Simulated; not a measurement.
# TbHg2ClO4, PBE: a self-consistent calculation at fixed positions

Program: an electronic-structure code (development build), plane waves with its own PAW datasets. The cell is a known structure type with other elements put in, at an estimated volume. It was generated, and needn't be a real material.

## Input

Lengths are in Å, energies in eV and positions fractional. Keys for the starting density, mixing and convergence are left out.

```yaml
crystal:
  lattice:
    - [3.73225885, 0.0, 0.0]
    - [0.0, 3.73225885, 0.0]
    - [0.0, 0.0, 8.61164252]
  atoms:
    - { symbol: Tb, position: [0.0, 0.0, 0.0] }
    - { symbol: Hg, position: [0.5, 0.5, 0.7182] }
    - { symbol: Hg, position: [0.5, 0.5, 0.2818] }
    - { symbol: Cl, position: [0.0, 0.0, 0.5] }
    - { symbol: O, position: [0.5, 0.0, 0.842] }
    - { symbol: O, position: [0.0, 0.5, 0.842] }
    - { symbol: O, position: [0.5, 0.0, 0.158] }
    - { symbol: O, position: [0.0, 0.5, 0.158] }
kpoints:
  mp_grid: { grid: [5, 5, 2], shift: [0.5, 0.5, 0.5] }
magnetization:
  spin_polarized: true
  magnetic_field: -3.72
scf:
  occupations: { method: fermi_dirac }
hamiltonian:
  pseudopotentials: { kind: paw }
  xc: pbe
basis:
  ecutwfc: 420
```

## Result

- Free energy: -40917.7705 eV per cell, -5114.7213 eV per atom (its zero depends on the PAW datasets)
- Energy extrapolated to zero smearing: -40917.6909 eV per cell
- Valence electrons: 90
- k-points at the start of the run: 6
- Spin: collinear
- Total spin moment of the cell: about -6.9 μB

Electrons near each atom are the smooth valence density's integral over a sphere (radii in Å: Tb 1.40, Hg 1.40, Cl 1.28, O 0.95). The spheres may overlap, only waves up to 11 Å⁻¹ are summed, and the values aren't ionic charges. The spin moments are the program's own, from other spheres that don't overlap.

| Atom | Electrons | Spin moment, μB |
|---|---|---|
| Tb 1 | 16.86 | -6.17 |
| Hg 2 | 18.63 | -0.02 |
| Hg 3 | 18.63 | -0.02 |
| Cl 4 | 6.11 | -0.02 |
| O 5 | 5.65 | -0.13 |
| O 6 | 5.65 | -0.13 |
| O 7 | 5.65 | -0.13 |
| O 8 | 5.65 | -0.13 |

Long-wave Fourier components of the smooth valence density, as its integral over the cell times exp(-iG·r), in electrons:

| h k l | d, Å | Re | Im |
|---|---|---|---|
| 0 0 1 | 8.612 | 16.3 | 0.00 |
| 0 0 2 | 4.306 | -17.8 | 0.00 |
| 0 1 0 | 3.732 | -11.0 | 0.00 |
| 1 0 0 | 3.732 | -11.0 | 0.00 |
| 0 1 1 | 3.425 | 13.9 | 0.00 |
| 0 1 -1 | 3.425 | 13.9 | 0.00 |
| 1 0 1 | 3.425 | 13.9 | 0.00 |
| 1 0 -1 | 3.425 | 13.9 | 0.00 |
| 0 0 3 | 2.870 | 4.17 | 0.00 |
| 0 1 2 | 2.820 | 35.9 | 0.00 |
| 0 1 -2 | 2.820 | 35.9 | 0.00 |
| 1 0 2 | 2.820 | 35.9 | 0.00 |
| 1 0 -2 | 2.820 | 35.9 | 0.00 |
| 1 1 0 | 2.639 | 18.9 | 0.00 |

This state isn't known to be the ground state. An open f shell has many self-consistent states, and a run often ends in a higher one.
